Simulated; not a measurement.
# YSi, PBE: a self-consistent calculation at fixed positions

Program: an electronic-structure code (development build), plane waves with its own PAW datasets. The system is an isolated atom, molecule or cluster in a periodic box.

## Input

Lengths are in Å, energies in eV and positions fractional. Keys for the starting density, mixing and convergence are left out.

```yaml
crystal:
  lattice:
    - [9.43109, 0.0, 0.0]
    - [0.0, 5.688204, 0.0]
    - [0.0, 0.0, 12.112979]
  atoms:
    - { symbol: "Y", position: [0.946298, 0.24009, 0.736608] }
    - { symbol: Si, position: [0.848646, 0.265998, 0.503453] }
kpoints:
  mp_grid: { grid: [1, 1, 1], shift: [0.0, 0.0, 0.0] }
magnetization:
  spin_polarized: false
scf:
  occupations: { method: fermi_dirac }
  lower_state_search: "off"
hamiltonian:
  pseudopotentials: { kind: paw }
  xc: pbe
basis:
  ecutwfc: 420
```

## Result

- Free energy: -4478.3398 eV per cell, -2239.1699 eV per atom (its zero depends on the PAW datasets)
- Energy extrapolated to zero smearing: -4478.1563 eV per cell
- Valence electrons: 15
- k-points at the start of the run: 1
- Spin: not polarised

Electrons near each atom are the smooth valence density's integral over a sphere (radii in Å: Y 1.40, Si 1.40). The spheres may overlap, only waves up to 11 Å⁻¹ are summed, and the values aren't ionic charges.

| Atom | Electrons |
|---|---|
| Y 1 | 8.67 |
| Si 2 | 2.68 |

Long-wave Fourier components of the smooth valence density, as its integral over the cell times exp(-iG·r), in electrons:

| h k l | d, Å | Re | Im |
|---|---|---|---|
| 0 0 1 | 12.113 | -4.71 | 10.2 |
| 1 0 0 | 9.431 | 11.3 | 6.16 |
| 1 0 1 | 7.441 | -5.82 | 5.79 |
| 1 0 -1 | 7.441 | 0.49 | -11.7 |
| 0 0 2 | 6.056 | -5.57 | -1.73 |
| 0 1 0 | 5.688 | 0.20 | -11.0 |
| 0 1 1 | 5.149 | 8.01 | 3.90 |
| 0 1 -1 | 5.149 | -7.55 | 2.95 |
| 1 0 2 | 5.096 | -5.24 | -2.05 |
| 1 0 -2 | 5.096 | -6.58 | 0.75 |
| 1 1 0 | 4.871 | 4.87 | -8.64 |
| 1 -1 0 | 4.871 | -4.29 | 8.52 |
| 2 0 0 | 4.715 | 5.28 | 6.92 |
| 1 1 1 | 4.519 | 4.67 | 5.07 |

This state isn't known to be the ground state.
